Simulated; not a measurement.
# Li2S2H2Sn, HSE06: a self-consistent calculation at fixed positions

Program: an electronic-structure code (development build), plane waves with its own PAW datasets. The cell is a crystal's, with a point defect. It was generated, and needn't be a real material.

## Input

Lengths are in Å, energies in eV and positions fractional. Keys for the starting density, mixing and convergence are left out.

```yaml
crystal:
  lattice:
    - [-6.795908, 0.037919, 0.091502]
    - [-0.023678, -3.257226, 3.156257]
    - [-0.058281, 3.216947, 3.11522]
  atoms:
    - { symbol: Li, position: [0.503524, 0.492564, 0.499537] }
    - { symbol: Li, position: [0.001984, 0.490216, 0.496677] }
    - { symbol: S, position: [0.244353, 0.476258, 0.996582] }
    - { symbol: S, position: [0.74686, 0.991449, 0.463847] }
    - { symbol: H, position: [0.745454, 0.993945, 0.12861] }
    - { symbol: H, position: [0.254373, 0.12021, 0.973334] }
    - { symbol: Sn, position: [0.522235, 0.966286, 0.003342] }
kpoints:
  mp_grid: { grid: [2, 2, 2], shift: [0, 0, 0] }
magnetization:
  spin_polarized: false
scf:
  occupations: { method: fermi_dirac }
hamiltonian:
  pseudopotentials: { kind: paw }
  xc: hse06
basis:
  ecutwfc: 420
```

## Result

The hybrid ran on the mesh above. Its free energy and density were then corrected to a 3×4×4 mesh, by adding the change that a PBE run showed between the two meshes.

- Free energy: -8274.0869 eV per cell, -1182.0124 eV per atom (its zero depends on the PAW datasets)
- Valence electrons: 34
- k-points at the start of the run: 8
- Spin: not polarised

Electrons near each atom are the smooth valence density's integral over a sphere (radii in Å: Li 1.40, S 1.32, H 0.66, Sn 1.40). The spheres may overlap, only waves up to 11 Å⁻¹ are summed, and the values aren't ionic charges.

| Atom | Electrons |
|---|---|
| Li 1 | 2.44 |
| Li 2 | 2.31 |
| S 3 | 5.29 |
| S 4 | 5.41 |
| H 5 | 0.79 |
| H 6 | 0.63 |
| Sn 7 | 12.40 |

Long-wave Fourier components of the smooth valence density, as its integral over the cell times exp(-iG·r), in electrons:

| h k l | d, Å | Re | Im |
|---|---|---|---|
| 1 0 0 | 6.794 | -12.1 | 1.74 |
| 0 1 0 | 4.533 | 7.46 | 1.10 |
| 0 0 1 | 4.475 | 7.88 | -1.54 |
| 1 1 0 | 3.791 | -11.1 | 6.71 |
| 1 0 1 | 3.784 | -7.84 | -5.87 |
| 1 -1 0 | 3.751 | -7.98 | 10.7 |
| 1 0 -1 | 3.692 | -10.7 | -6.07 |
| 2 0 0 | 3.397 | 4.67 | -3.01 |
| 0 1 -1 | 3.237 | 7.13 | 2.28 |
| 0 1 1 | 3.135 | 7.47 | -0.28 |
| 1 -1 1 | 2.935 | -5.80 | 3.01 |
| 1 1 -1 | 2.909 | -9.60 | -0.73 |
| 1 1 1 | 2.876 | -7.55 | -0.29 |
| 1 -1 -1 | 2.818 | -7.70 | 2.39 |

This state isn't known to be the ground state.
